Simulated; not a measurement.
# TbBi2BrCu4, PBE: a self-consistent calculation at fixed positions

Program: an electronic-structure code (development build), plane waves with its own PAW datasets. The cell is a known structure type with other elements put in, at an estimated volume. It was generated, and needn't be a real material.

## Input

Lengths are in Å, energies in eV and positions fractional. Keys for the starting density, mixing and convergence are left out.

```yaml
crystal:
  lattice:
    - [4.051739, 0.0, 0.0]
    - [0.0, 4.051739, 0.0]
    - [0.0, 0.0, 9.348796]
  atoms:
    - { symbol: Tb, position: [0.0, 0.0, 0.0] }
    - { symbol: Bi, position: [0.5, 0.5, 0.7182] }
    - { symbol: Bi, position: [0.5, 0.5, 0.2818] }
    - { symbol: Br, position: [0.0, 0.0, 0.5] }
    - { symbol: Cu, position: [0.5, 0.0, 0.842] }
    - { symbol: Cu, position: [0.0, 0.5, 0.842] }
    - { symbol: Cu, position: [0.5, 0.0, 0.158] }
    - { symbol: Cu, position: [0.0, 0.5, 0.158] }
kpoints:
  mp_grid: { grid: [5, 5, 2], shift: [0.5, 0.5, 0.5] }
magnetization:
  spin_polarized: false
scf:
  occupations: { method: fermi_dirac }
  lower_state_search: "off"
hamiltonian:
  pseudopotentials: { kind: paw }
  xc: pbe
basis:
  ecutwfc: 420
```

## Result

- Free energy: -64008.8524 eV per cell, -8001.1065 eV per atom (its zero depends on the PAW datasets)
- Energy extrapolated to zero smearing: -64008.4318 eV per cell
- Valence electrons: 132
- k-points at the start of the run: 6
- Spin: not polarised

Electrons near each atom are the smooth valence density's integral over a sphere (radii in Å: Tb 1.40, Bi 1.40, Br 1.40, Cu 1.40). The spheres may overlap, only waves up to 11 Å⁻¹ are summed, and the values aren't ionic charges.

| Atom | Electrons |
|---|---|
| Tb 1 | 17.49 |
| Bi 2 | 13.19 |
| Bi 3 | 13.19 |
| Br 4 | 6.06 |
| Cu 5 | 19.11 |
| Cu 6 | 19.11 |
| Cu 7 | 19.11 |
| Cu 8 | 19.11 |

Long-wave Fourier components of the smooth valence density, as its integral over the cell times exp(-iG·r), in electrons:

| h k l | d, Å | Re | Im |
|---|---|---|---|
| 0 0 1 | 9.349 | 46.1 | 0.00 |
| 0 0 2 | 4.674 | -27.6 | 0.00 |
| 0 1 0 | 4.052 | -1.99 | 0.00 |
| 1 0 0 | 4.052 | -1.99 | 0.00 |
| 0 1 1 | 3.718 | 13.2 | 0.00 |
| 0 1 -1 | 3.718 | 13.2 | 0.00 |
| 1 0 1 | 3.718 | 13.2 | 0.00 |
| 1 0 -1 | 3.718 | 13.2 | 0.00 |
| 0 0 3 | 3.116 | -40.3 | 0.00 |
| 0 1 2 | 3.062 | 29.6 | 0.00 |
| 0 1 -2 | 3.062 | 29.6 | 0.00 |
| 1 0 2 | 3.062 | 29.6 | 0.00 |
| 1 0 -2 | 3.062 | 29.6 | 0.00 |
| 1 1 0 | 2.865 | -28.1 | 0.00 |

This state isn't known to be the ground state.
